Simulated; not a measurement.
# Sn4Cr2, HSE06: a self-consistent calculation at fixed positions

Program: an electronic-structure code (development build), plane waves with its own PAW datasets. The cell is a known structure type with other elements put in, at an estimated volume. It was generated, and needn't be a real material.

## Input

Lengths are in Å, energies in eV and positions fractional. Keys for the starting density, mixing and convergence are left out.

```yaml
crystal:
  lattice:
    - [-3.23104, 3.23104, 2.770115]
    - [3.23104, -3.23104, 2.770115]
    - [3.23104, 3.23104, -2.770115]
  atoms:
    - { symbol: Sn, position: [0.658, 0.158, 0.816] }
    - { symbol: Sn, position: [0.158, 0.342, 0.5] }
    - { symbol: Sn, position: [0.342, 0.842, 0.184] }
    - { symbol: Sn, position: [0.842, 0.658, 0.5] }
    - { symbol: Cr, position: [0.25, 0.25, 0.0] }
    - { symbol: Cr, position: [0.75, 0.75, 0.0] }
kpoints:
  mp_grid: { grid: [3, 3, 2], shift: [0, 0, 0] }
magnetization:
  spin_polarized: false
scf:
  occupations: { method: fermi_dirac }
hamiltonian:
  pseudopotentials: { kind: paw }
  xc: hse06
basis:
  ecutwfc: 420
```

## Result

The hybrid ran on the mesh above. Its free energy and density were then corrected to a 4×4×4 mesh, by adding the change that a PBE run showed between the two meshes.

- Free energy: -30863.5550 eV per cell, -5143.9258 eV per atom (its zero depends on the PAW datasets)
- Valence electrons: 84
- k-points at the start of the run: 8
- Spin: not polarised

Electrons near each atom are the smooth valence density's integral over a sphere (radii in Å: Sn 1.40, Cr 1.40). The spheres may overlap, only waves up to 11 Å⁻¹ are summed, and the values aren't ionic charges.

| Atom | Electrons |
|---|---|
| Sn 1 | 12.33 |
| Sn 2 | 12.33 |
| Sn 3 | 12.33 |
| Sn 4 | 12.33 |
| Cr 5 | 13.40 |
| Cr 6 | 13.40 |

Long-wave Fourier components of the smooth valence density, as the integral over the cell of the density times exp(-iG·r), in electrons:

| h k l | d, Å | Re | Im |
|---|---|---|---|
| 0 0 1 | 4.569 | 10.4 | 0.00 |
| 1 -1 0 | 4.569 | 10.4 | 0.00 |
| 1 -1 1 | 3.231 | 5.76 | 0.00 |
| 1 -1 -1 | 3.231 | 5.76 | 0.00 |
| 1 1 -1 | 2.770 | 12.7 | 0.00 |
| 0 1 1 | 2.562 | 21.5 | 0.00 |
| 0 1 -2 | 2.562 | -21.5 | 0.00 |
| 1 0 1 | 2.562 | -21.5 | 0.00 |
| 1 0 -2 | 2.562 | 21.5 | 0.00 |
| 1 -2 0 | 2.562 | -21.5 | 0.00 |
| 1 -2 1 | 2.562 | 21.5 | 0.00 |
| 2 -1 0 | 2.562 | 21.5 | 0.00 |
| 2 -1 -1 | 2.562 | -21.5 | 0.00 |
| 0 2 -1 | 2.369 | -23.3 | 0.00 |

This state isn't known to be the ground state. Spin polarisation was switched off, and a magnetic state may lie much lower.
